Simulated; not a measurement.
# N8C4Pb4, a composed functional: a self-consistent calculation at fixed positions

Program: an electronic-structure code (development build), plane waves with its own PAW datasets. The cell is a slab in vacuum. It was generated, and needn't be a real material.

## Input

Lengths are in Å, energies in eV and positions fractional. Keys for the starting density, mixing and convergence are left out.

```yaml
crystal:
  lattice:
    - [11.329819, 0.0, 0.0]
    - [0.049433, -5.436495, 0.0]
    - [0.0, 0.0, 19.07202546]
  atoms:
    - { symbol: "N", position: [0.140006, 0.426379, 0.45130585] }
    - { symbol: "N", position: [0.845209, 0.568258, 0.54884915] }
    - { symbol: "N", position: [0.635115, 0.063187, 0.54811274] }
    - { symbol: "N", position: [0.351469, 0.923007, 0.45073281] }
    - { symbol: C, position: [0.099425, 0.618282, 0.44762511] }
    - { symbol: C, position: [0.888842, 0.374224, 0.54598263] }
    - { symbol: C, position: [0.594396, 0.875648, 0.54436447] }
    - { symbol: C, position: [0.39468, 0.112164, 0.44921819] }
    - { symbol: Pb, position: [0.124266, 0.100278, 0.55432107] }
    - { symbol: Pb, position: [0.855821, 0.893369, 0.4563057] }
    - { symbol: Pb, position: [0.632722, 0.390582, 0.45508693] }
    - { symbol: Pb, position: [0.356107, 0.596002, 0.55361103] }
    - { symbol: "N", position: [0.053973, 0.820858, 0.4456873] }
    - { symbol: "N", position: [0.932904, 0.173576, 0.54187226] }
    - { symbol: "N", position: [0.55211, 0.672587, 0.54206392] }
    - { symbol: "N", position: [0.437609, 0.324903, 0.44567894] }
kpoints:
  mp_grid: { grid: [2, 4, 1], shift: [0.5, 0.0, 0.0] }
magnetization:
  spin_polarized: false
scf:
  occupations: { method: fermi_dirac }
  lower_state_search: "off"
hamiltonian:
  pseudopotentials: { kind: paw }
  xc:
    exchange: { pbe: { weight: 1.0, kappa: 0.691, mu: 0.1814 } }
    correlation: { pbe: { weight: 1.0, beta: 0.0514 } }
efield:
  axis: 3
  dipole_correction: true
basis:
  ecutwfc: 420
```

## Result

- Free energy: -51442.5661 eV per cell, -3215.1604 eV per atom (its zero depends on the PAW datasets)
- Energy extrapolated to zero smearing: -51442.5627 eV per cell
- Valence electrons: 112
- k-points at the start of the run: 4
- Spin: not polarised

Electrons near each atom are the smooth valence density's integral over a sphere (radii in Å: N 1.02, C 1.06, Pb 1.40). The spheres may overlap, only waves up to 11 Å⁻¹ are summed, and the values aren't ionic charges.

| Atom | Electrons |
|---|---|
| N 1 | 5.40 |
| N 2 | 5.37 |
| N 3 | 5.46 |
| N 4 | 5.38 |
| C 5 | 5.64 |
| C 6 | 5.60 |
| C 7 | 5.72 |
| C 8 | 5.45 |
| Pb 9 | 11.86 |
| Pb 10 | 11.90 |
| Pb 11 | 11.91 |
| Pb 12 | 11.83 |
| N 13 | 5.31 |
| N 14 | 5.42 |
| N 15 | 5.37 |
| N 16 | 5.22 |

Long-wave Fourier components of the smooth valence density, as the integral over the cell of the density times exp(-iG·r), in electrons:

| h k l | d, Å | Re | Im |
|---|---|---|---|
| 0 0 1 | 19.072 | -105 | 0.44 |
| 1 0 0 | 11.329 | -0.05 | 0.60 |
| 1 0 1 | 9.740 | 2.03 | -0.76 |
| 1 0 -1 | 9.740 | -1.87 | -1.37 |
| 0 0 2 | 9.536 | 86.1 | -0.67 |
| 1 0 2 | 7.296 | -3.48 | 1.75 |
| 1 0 -2 | 7.296 | 3.14 | 2.79 |
| 0 0 3 | 6.357 | -59.2 | 0.60 |
| 2 0 0 | 5.665 | 6.09 | 0.20 |
| 1 0 3 | 5.544 | 4.03 | -3.19 |
| 1 0 -3 | 5.544 | -3.48 | -4.38 |
| 0 1 0 | 5.436 | -0.08 | -0.07 |
| 2 0 1 | 5.430 | -5.88 | -0.72 |
| 2 0 -1 | 5.430 | -5.74 | 0.26 |

This state isn't known to be the ground state.
